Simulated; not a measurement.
# SnTmCu2, a composed functional: a self-consistent calculation at fixed positions

Program: an electronic-structure code (development build), plane waves with its own PAW datasets. The cell is a known structure type with other elements put in, then strained and with its atoms displaced. It was generated, and needn't be a real material.

## Input

Lengths are in Å, energies in eV and positions fractional. Keys for the starting density, mixing and convergence are left out.

```yaml
crystal:
  lattice:
    - [0.005621, 3.323711, 3.32907]
    - [3.318754, 0.009202, 3.325489]
    - [3.324315, 3.32569, 0.003641]
  atoms:
    - { symbol: Sn, position: [0.043329, 0.949281, 0.006382] }
    - { symbol: Tm, position: [0.558477, 0.465242, 0.490999] }
    - { symbol: Cu, position: [0.23783, 0.205032, 0.257974] }
    - { symbol: Cu, position: [0.744528, 0.686569, 0.755584] }
kpoints:
  mp_grid: { grid: [5, 5, 5], shift: [0.5, 0.5, 0.0] }
magnetization:
  spin_polarized: false
scf:
  occupations: { method: methfessel_paxton, width: 0.0394 }
hamiltonian:
  pseudopotentials: { kind: paw }
  xc: { exchange: r2scan, correlation: pbe }
basis:
  ecutwfc: 500
```

## Result

- Free energy: -32219.9329 eV per cell, -8054.9832 eV per atom (its zero depends on the PAW datasets)
- Energy extrapolated to zero smearing: -32219.9320 eV per cell
- Valence electrons: 75
- k-points at the start of the run: 63
- Spin: not polarised

Electrons near each atom are the smooth valence density's integral over a sphere (radii in Å: Sn 1.40, Tm 1.40, Cu 1.40). The spheres may overlap, only waves up to 11 Å⁻¹ are summed, and the values aren't ionic charges.

| Atom | Electrons |
|---|---|
| Sn 1 | 12.27 |
| Tm 2 | 20.99 |
| Cu 3 | 18.48 |
| Cu 4 | 18.49 |

Long-wave Fourier components of the smooth valence density, as its integral over the cell times exp(-iG·r), in electrons:

| h k l | d, Å | Re | Im |
|---|---|---|---|
| 1 1 1 | 3.842 | -6.58 | 2.23 |
| 0 0 1 | 3.837 | -8.22 | -1.40 |
| 1 0 0 | 3.834 | -6.49 | 3.82 |
| 0 1 0 | 3.828 | -9.82 | -1.40 |
| 1 1 0 | 3.325 | -2.75 | -13.9 |
| 1 0 1 | 3.320 | -6.18 | -8.26 |
| 0 1 1 | 3.319 | -4.52 | -1.97 |
| 2 1 1 | 2.352 | 41.5 | 2.61 |
| 1 1 2 | 2.351 | 44.0 | 7.13 |
| 1 2 1 | 2.349 | 38.8 | 20.0 |
| 1 0 -1 | 2.349 | 43.8 | -4.43 |
| 0 1 -1 | 2.347 | 42.8 | 13.9 |
| 1 -1 0 | 2.343 | 40.8 | -18.0 |
| 2 2 1 | 2.006 | -7.52 | 1.80 |

This state isn't known to be the ground state.
